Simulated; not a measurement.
# CrN, PBE with spin-orbit coupling: a self-consistent calculation at fixed positions

Program: an electronic-structure code (development build), plane waves with its own PAW datasets. The cell is strained, with displaced atoms. It was generated, and needn't be a real material.

## Input

Lengths are in Å, energies in eV and positions fractional. Keys for the starting density, mixing and convergence are left out.

```yaml
crystal:
  lattice:
    - [0.011309, 1.986615, 1.959174]
    - [1.938862, -0.018109, 1.988592]
    - [1.973556, 2.050726, -0.052802]
  atoms:
    - { symbol: Cr, position: [0.917633, 0.08599, 0.029088], spin: 3, spin_axis: [0.072, -0.89888, 0.43225] }
    - { symbol: "N", position: [0.600384, 0.483427, 0.431896] }
kpoints:
  mp_grid: { grid: [8, 8, 7], shift: [0.0, 0.5, 0.5] }
magnetization:
  noncollinear: true
  spin_orbit: true
scf:
  occupations: { method: fermi_dirac, width: 0.0223 }
hamiltonian:
  pseudopotentials: { kind: paw_fr }
  xc: pbe
basis:
  ecutwfc: 420
```

## Result

- Free energy: -3761.2190 eV per cell, -1880.6095 eV per atom (its zero depends on the PAW datasets)
- Energy extrapolated to zero smearing: -3761.2176 eV per cell
- Valence electrons: 19
- k-points at the start of the run: 448
- Spin: spinor wavefunctions
- Total spin moment of the cell: about (0.0, 0.0, 0.0) μB

Electrons near each atom are the smooth valence density's integral over a sphere (radii in Å: Cr 1.40, N 1.02). The spheres may overlap, only waves up to 11 Å⁻¹ are summed, and the values aren't ionic charges. The spin moments are the program's own, under a smooth weight round each atom that overlaps its neighbours', so an atom can show some of a neighbour's spin and they needn't add up to the total.

| Atom | Electrons | Spin moment (x, y, z), μB |
|---|---|---|
| Cr 1 | 15.40 | 0.00, 0.02, -0.01 |
| N 2 | 5.46 | 0.00, 0.01, 0.00 |

Long-wave Fourier components of the smooth valence density, as its integral over the cell times exp(-iG·r), in electrons:

| h k l | d, Å | Re | Im |
|---|---|---|---|
| 0 0 1 | 2.358 | 5.27 | -2.60 |
| 0 1 0 | 2.303 | 3.97 | -4.27 |
| 1 1 1 | 2.278 | 4.87 | -1.30 |
| 1 0 0 | 2.261 | 4.49 | 5.31 |
| 1 0 1 | 2.026 | 8.46 | 1.77 |
| 1 1 0 | 1.999 | 8.44 | -1.21 |
| 0 1 1 | 1.950 | 6.53 | -3.22 |
| 0 1 -1 | 1.453 | 4.92 | -1.81 |
| 1 1 2 | 1.421 | 4.57 | -1.18 |
| 1 0 -1 | 1.404 | 3.43 | 1.74 |
| 2 1 1 | 1.395 | 4.42 | 0.60 |
| 1 -1 0 | 1.389 | 2.53 | 2.77 |
| 1 2 1 | 1.388 | 3.67 | -2.56 |
| 1 0 2 | 1.239 | 2.50 | 0.28 |

This state isn't known to be the ground state.
